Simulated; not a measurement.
# Sn2Li5, r2SCAN: a self-consistent calculation at fixed positions

Program: an electronic-structure code (development build), plane waves with its own PAW datasets. The cell is strained, with displaced atoms. It was generated, and needn't be a real material.

## Input

Lengths are in Å, energies in eV and positions fractional. Keys for the starting density, mixing and convergence are left out.

```yaml
crystal:
  lattice:
    - [2.509402, 4.19665, -0.004297]
    - [-2.310304, 4.081701, 0.005684]
    - [-0.080284, -2.758334, 6.727459]
  atoms:
    - { symbol: Sn, position: [0.037232, 0.058324, 0.197936] }
    - { symbol: Sn, position: [0.912226, 0.923888, 0.718069] }
    - { symbol: Li, position: [0.500574, 0.445214, 0.500406] }
    - { symbol: Li, position: [0.254227, 0.137708, 0.616645] }
    - { symbol: Li, position: [0.763157, 0.803518, 0.401543] }
    - { symbol: Li, position: [0.345117, 0.361353, 0.083285] }
    - { symbol: Li, position: [0.670621, 0.673524, 0.934745] }
kpoints:
  mp_grid: { grid: [4, 5, 3], shift: [0.0, 0.5, 0.0] }
magnetization:
  spin_polarized: false
scf:
  occupations: { method: fermi_dirac, width: 0.0109 }
  lower_state_search: "off"
hamiltonian:
  pseudopotentials: { kind: paw }
  xc: r2scan
basis:
  ecutwfc: 500
```

## Result

- Free energy: -13104.7465 eV per cell, -1872.1066 eV per atom (its zero depends on the PAW datasets)
- Energy extrapolated to zero smearing: -13104.7462 eV per cell
- Valence electrons: 43
- k-points at the start of the run: 31
- Spin: not polarised

Electrons near each atom are the smooth valence density's integral over a sphere (radii in Å: Sn 1.40, Li 1.40). The spheres may overlap, only waves up to 11 Å⁻¹ are summed, and the values aren't ionic charges.

| Atom | Electrons |
|---|---|
| Sn 1 | 12.22 |
| Sn 2 | 12.35 |
| Li 3 | 2.58 |
| Li 4 | 2.74 |
| Li 5 | 3.06 |
| Li 6 | 2.59 |
| Li 7 | 2.52 |

Long-wave Fourier components of the smooth valence density, as its integral over the cell times exp(-iG·r), in electrons:

| h k l | d, Å | Re | Im |
|---|---|---|---|
| 0 0 1 | 6.728 | -0.56 | 0.39 |
| 1 0 0 | 4.157 | 14.5 | 3.17 |
| 1 1 -1 | 4.051 | 11.7 | -0.91 |
| 0 1 0 | 4.000 | 16.1 | 1.00 |
| 1 0 -1 | 3.922 | 7.77 | -0.96 |
| 1 1 0 | 3.827 | 9.81 | 3.41 |
| 0 1 -1 | 3.776 | 6.52 | -2.09 |
| 0 0 2 | 3.364 | -10.4 | -9.49 |
| 1 0 1 | 3.246 | -4.19 | -2.26 |
| 1 1 -2 | 3.198 | -10.4 | 4.28 |
| 0 1 1 | 3.177 | -6.65 | -0.62 |
| 1 0 -2 | 2.932 | -9.80 | 5.32 |
| 1 1 1 | 2.889 | -7.49 | -5.32 |
| 0 1 -2 | 2.863 | -9.03 | 6.49 |

This state isn't known to be the ground state.
